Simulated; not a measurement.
# Cd4P6Cl2, r2SCAN: a self-consistent calculation at fixed positions

Program: an electronic-structure code (development build), plane waves with its own PAW datasets. The cell is a crystal's, with a point defect. It was generated, and needn't be a real material.

## Input

Lengths are in Å, energies in eV and positions fractional. Keys for the starting density, mixing and convergence are left out.

```yaml
crystal:
  lattice:
    - [3.94667, 4.473395, 0.015955]
    - [4.067779, -4.580822, 0.059063]
    - [1.353701, 0.016522, -7.171371]
  atoms:
    - { symbol: Cd, position: [0.15307, 0.840064, 0.009255] }
    - { symbol: Cd, position: [0.852967, 0.148972, 0.491739] }
    - { symbol: P, position: [0.655954, 0.358279, 0.91527] }
    - { symbol: Cd, position: [0.331926, 0.636386, 0.44419] }
    - { symbol: Cd, position: [0.170363, 0.063125, 0.684525] }
    - { symbol: P, position: [0.053509, 0.157573, 0.182636] }
    - { symbol: P, position: [0.039948, 0.451601, 0.967054] }
    - { symbol: P, position: [0.45133, 0.053959, 0.443569] }
    - { symbol: P, position: [0.408882, 0.337672, 0.226662] }
    - { symbol: P, position: [0.335539, 0.404022, 0.747253] }
    - { symbol: Cl, position: [0.620813, 0.908963, 0.005345] }
    - { symbol: Cl, position: [0.890981, 0.603827, 0.522705] }
kpoints:
  mp_grid: { grid: [3, 3, 3], shift: [0.0, 0.5, 0.0] }
magnetization:
  spin_polarized: false
scf:
  occupations: { method: fermi_dirac }
  lower_state_search: "off"
hamiltonian:
  pseudopotentials: { kind: paw }
  xc: r2scan
basis:
  ecutwfc: 500
```

## Result

- Free energy: -39793.9574 eV per cell, -3316.1631 eV per atom (its zero depends on the PAW datasets)
- Energy extrapolated to zero smearing: -39793.8960 eV per cell
- Valence electrons: 124
- k-points at the start of the run: 14
- Spin: not polarised

Electrons near each atom are the smooth valence density's integral over a sphere (radii in Å: Cd 1.40, P 1.39, Cl 1.28). The spheres may overlap, only waves up to 11 Å⁻¹ are summed, and the values aren't ionic charges.

| Atom | Electrons |
|---|---|
| Cd 1 | 18.82 |
| Cd 2 | 18.88 |
| P 3 | 4.21 |
| Cd 4 | 18.78 |
| Cd 5 | 19.20 |
| P 6 | 4.65 |
| P 7 | 4.68 |
| P 8 | 4.79 |
| P 9 | 4.50 |
| P 10 | 4.68 |
| Cl 11 | 6.15 |
| Cl 12 | 6.20 |

Long-wave Fourier components of the smooth valence density, as its integral over the cell times exp(-iG·r), in electrons:

| h k l | d, Å | Re | Im |
|---|---|---|---|
| 0 0 1 | 7.184 | -18.7 | 7.06 |
| 0 1 0 | 6.031 | 19.8 | 0.07 |
| 1 0 0 | 5.865 | 17.2 | -29.1 |
| 0 1 1 | 4.943 | 12.4 | 25.2 |
| 1 0 1 | 4.883 | 8.07 | 3.64 |
| 1 -1 0 | 4.526 | -3.96 | 4.55 |
| 0 1 -1 | 4.351 | -3.02 | 3.50 |
| 1 0 -1 | 4.266 | -5.11 | -13.9 |
| 1 1 0 | 3.943 | 36.1 | -8.73 |
| 1 -1 1 | 3.845 | 13.0 | -17.1 |
| 1 -1 -1 | 3.813 | -15.3 | -39.8 |
| 1 1 1 | 3.747 | 0.52 | -0.84 |
| 0 0 2 | 3.592 | 38.3 | -0.85 |
| 0 1 2 | 3.277 | -6.01 | 3.07 |

This state isn't known to be the ground state.
